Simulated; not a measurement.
# Hf2Ni2Sn2, PBEsol: a self-consistent calculation at fixed positions

Program: an electronic-structure code (development build), plane waves with its own PAW datasets. The cell is a slab in vacuum. It was generated, and needn't be a real material.

## Input

Lengths are in Å, energies in eV and positions fractional. Keys for the starting density, mixing and convergence are left out.

```yaml
crystal:
  lattice:
    - [4.29453, 0.0, 0.0]
    - [-0.078574, 6.286504, 0.0]
    - [0.0, 0.0, 19.43717473]
  atoms:
    - { symbol: Hf, position: [0.198561, 0.252005, 0.44724711] }
    - { symbol: Hf, position: [0.729752, 0.743071, 0.55847356] }
    - { symbol: Ni, position: [0.235485, 0.760486, 0.43914137] }
    - { symbol: Ni, position: [0.723077, 0.27679, 0.55796486] }
    - { symbol: Sn, position: [0.71329, 0.530817, 0.43730635] }
    - { symbol: Sn, position: [0.225414, 0.990105, 0.56269365] }
kpoints:
  mp_grid: { grid: [4, 3, 1], shift: [0.0, 0.0, 0.0] }
magnetization:
  spin_polarized: false
scf:
  occupations: { method: fermi_dirac, width: 0.0515 }
  lower_state_search: "off"
hamiltonian:
  pseudopotentials: { kind: paw }
  xc: pbesol
efield:
  axis: 3
  dipole_correction: true
basis:
  ecutwfc: 420
```

## Result

- Free energy: -54699.5146 eV per cell, -9116.5858 eV per atom (its zero depends on the PAW datasets)
- Energy extrapolated to zero smearing: -54699.4989 eV per cell
- Valence electrons: 116
- k-points at the start of the run: 7
- Spin: not polarised

Electrons near each atom are the smooth valence density's integral over a sphere (radii in Å: Hf 1.40, Ni 1.38, Sn 1.40). The spheres may overlap, only waves up to 11 Å⁻¹ are summed, and the values aren't ionic charges.

| Atom | Electrons |
|---|---|
| Hf 1 | 23.81 |
| Hf 2 | 23.93 |
| Ni 3 | 17.38 |
| Ni 4 | 17.27 |
| Sn 5 | 12.58 |
| Sn 6 | 12.58 |

Long-wave Fourier components of the smooth valence density, as its integral over the cell times exp(-iG·r), in electrons:

| h k l | d, Å | Re | Im |
|---|---|---|---|
| 0 0 1 | 19.437 | -107 | 0.56 |
| 0 0 2 | 9.719 | 82.2 | -0.91 |
| 0 0 3 | 6.479 | -47.5 | 0.90 |
| 0 1 0 | 6.287 | -2.82 | 3.30 |
| 0 1 1 | 5.981 | -0.32 | 4.90 |
| 0 1 -1 | 5.981 | 5.57 | -10.1 |
| 0 1 2 | 5.279 | 3.36 | -12.4 |
| 0 1 -2 | 5.279 | -7.52 | 14.0 |
| 0 0 4 | 4.859 | 10.2 | -0.51 |
| 0 1 3 | 4.512 | -5.89 | 17.5 |
| 0 1 -3 | 4.512 | 8.47 | -14.3 |
| 1 0 0 | 4.294 | 1.97 | 0.60 |
| 1 0 1 | 4.193 | -18.7 | -3.37 |
| 1 0 -1 | 4.193 | 14.9 | 2.52 |

This state isn't known to be the ground state.
